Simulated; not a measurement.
# Zr4O4Se4, a composed functional: a self-consistent calculation at fixed positions

Program: an electronic-structure code (development build), plane waves with its own PAW datasets. The cell is a known structure type with other elements put in, at an estimated volume. It was generated, and needn't be a real material.

## Input

Lengths are in Å, energies in eV and positions fractional. Keys for the starting density, mixing and convergence are left out.

```yaml
crystal:
  lattice:
    - [5.815238, 0.0, 0.0]
    - [0.0, 5.815238, 0.0]
    - [0.0, 0.0, 5.815238]
  atoms:
    - { symbol: Zr, position: [0.307, 0.307, 0.307] }
    - { symbol: Zr, position: [0.193, 0.693, 0.807] }
    - { symbol: Zr, position: [0.807, 0.193, 0.693] }
    - { symbol: Zr, position: [0.693, 0.807, 0.193] }
    - { symbol: O, position: [0.928, 0.928, 0.928] }
    - { symbol: O, position: [0.572, 0.072, 0.428] }
    - { symbol: O, position: [0.428, 0.572, 0.072] }
    - { symbol: O, position: [0.072, 0.428, 0.572] }
    - { symbol: Se, position: [0.572, 0.572, 0.572] }
    - { symbol: Se, position: [0.928, 0.428, 0.072] }
    - { symbol: Se, position: [0.072, 0.928, 0.428] }
    - { symbol: Se, position: [0.428, 0.072, 0.928] }
kpoints:
  mp_grid: { grid: [3, 3, 3], shift: [0.0, 0.0, 0.0] }
magnetization:
  spin_polarized: false
scf:
  occupations: { method: fermi_dirac, width: 0.0286 }
  lower_state_search: "off"
hamiltonian:
  pseudopotentials: { kind: paw }
  xc: { exchange: r2scan, correlation: pbe }
total_charge: -1
basis:
  ecutwfc: 500
```

## Result

- Free energy: -40969.6575 eV per cell, -3414.1381 eV per atom (its zero depends on the PAW datasets)
- Energy extrapolated to zero smearing: -40969.6479 eV per cell
- Valence electrons: 137
- k-points at the start of the run: 4
- Spin: not polarised

Electrons near each atom are the smooth valence density's integral over a sphere (radii in Å: Zr 1.40, O 0.95, Se 1.40). The spheres may overlap, only waves up to 11 Å⁻¹ are summed, and the values aren't ionic charges.

| Atom | Electrons |
|---|---|
| Zr 1 | 10.11 |
| Zr 2 | 10.11 |
| Zr 3 | 10.11 |
| Zr 4 | 10.11 |
| O 5 | 5.77 |
| O 6 | 5.77 |
| O 7 | 5.77 |
| O 8 | 5.77 |
| Se 9 | 15.44 |
| Se 10 | 15.44 |
| Se 11 | 15.44 |
| Se 12 | 15.44 |

Long-wave Fourier components of the smooth valence density, as its integral over the cell times exp(-iG·r), in electrons:

| h k l | d, Å | Re | Im |
|---|---|---|---|
| 0 1 1 | 4.112 | 0.00 | -1.88 |
| 0 1 -1 | 4.112 | 0.00 | -1.88 |
| 1 0 1 | 4.112 | 0.00 | -1.88 |
| 1 0 -1 | 4.112 | 0.00 | 1.88 |
| 1 1 0 | 4.112 | 0.00 | -1.88 |
| 1 -1 0 | 4.112 | 0.00 | -1.88 |
| 1 1 1 | 3.357 | -21.3 | 16.1 |
| 1 1 -1 | 3.357 | -21.3 | -16.1 |
| 1 -1 1 | 3.357 | -21.3 | -16.1 |
| 1 -1 -1 | 3.357 | -21.3 | 16.1 |
| 0 0 2 | 2.908 | 20.7 | 0.00 |
| 0 2 0 | 2.908 | 20.7 | 0.00 |
| 2 0 0 | 2.908 | 20.7 | 0.00 |
| 0 1 2 | 2.601 | 0.00 | 35.1 |

This state isn't known to be the ground state.
